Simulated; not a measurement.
# Ni2LiSn, a composed functional: a self-consistent calculation at fixed positions

Program: an electronic-structure code (development build), plane waves with its own PAW datasets. The cell matches entry 7222889 of the Crystallography Open Database, at 1.011 times its volume per atom.

## Input

Lengths are in Å, energies in eV and positions fractional. Keys for the starting density, mixing and convergence are left out.

```yaml
crystal:
  lattice:
    - [0.0, 2.992073, 2.992073]
    - [2.992073, 0.0, 2.992073]
    - [2.992073, 2.992073, 0.0]
  atoms:
    - { symbol: Ni, position: [0.25, 0.25, 0.25] }
    - { symbol: Ni, position: [0.75, 0.75, 0.75] }
    - { symbol: Li, position: [0.5, 0.5, 0.5] }
    - { symbol: Sn, position: [0.0, 0.0, 0.0] }
kpoints:
  mp_grid: { grid: [5, 5, 5], shift: [0.0, 0.0, 0.0] }
magnetization:
  spin_polarized: false
scf:
  occupations: { method: fermi_dirac, width: 0.047 }
  lower_state_search: "off"
hamiltonian:
  pseudopotentials: { kind: paw }
  xc: { exchange: r2scan, correlation: pbe }
basis:
  ecutwfc: 500
```

## Result

- Free energy: -17933.5799 eV per cell, -4483.3950 eV per atom (its zero depends on the PAW datasets)
- Energy extrapolated to zero smearing: -17933.5679 eV per cell
- Valence electrons: 53
- k-points at the start of the run: 10
- Spin: not polarised

Electrons near each atom are the smooth valence density's integral over a sphere (radii in Å: Ni 1.38, Li 1.40, Sn 1.40). The spheres may overlap, only waves up to 11 Å⁻¹ are summed, and the values aren't ionic charges.

| Atom | Electrons |
|---|---|
| Ni 1 | 17.72 |
| Ni 2 | 17.72 |
| Li 3 | 3.20 |
| Sn 4 | 12.62 |

Long-wave Fourier components of the smooth valence density, as its integral over the cell times exp(-iG·r), in electrons:

| h k l | d, Å | Re | Im |
|---|---|---|---|
| 0 0 1 | 3.455 | 7.07 | 0.00 |
| 0 1 0 | 3.455 | 7.07 | 0.00 |
| 1 0 0 | 3.455 | 7.07 | 0.00 |
| 1 1 1 | 3.455 | 7.07 | 0.00 |
| 0 1 1 | 2.992 | -17.3 | 0.00 |
| 1 0 1 | 2.992 | -17.3 | 0.00 |
| 1 1 0 | 2.992 | -17.3 | 0.00 |
| 0 1 -1 | 2.116 | 29.1 | 0.00 |
| 1 0 -1 | 2.116 | 29.1 | 0.00 |
| 1 1 2 | 2.116 | 29.1 | 0.00 |
| 1 2 1 | 2.116 | 29.1 | 0.00 |
| 1 -1 0 | 2.116 | 29.1 | 0.00 |
| 2 1 1 | 2.116 | 29.1 | 0.00 |
| 0 1 2 | 1.804 | 3.09 | 0.00 |

This state isn't known to be the ground state.
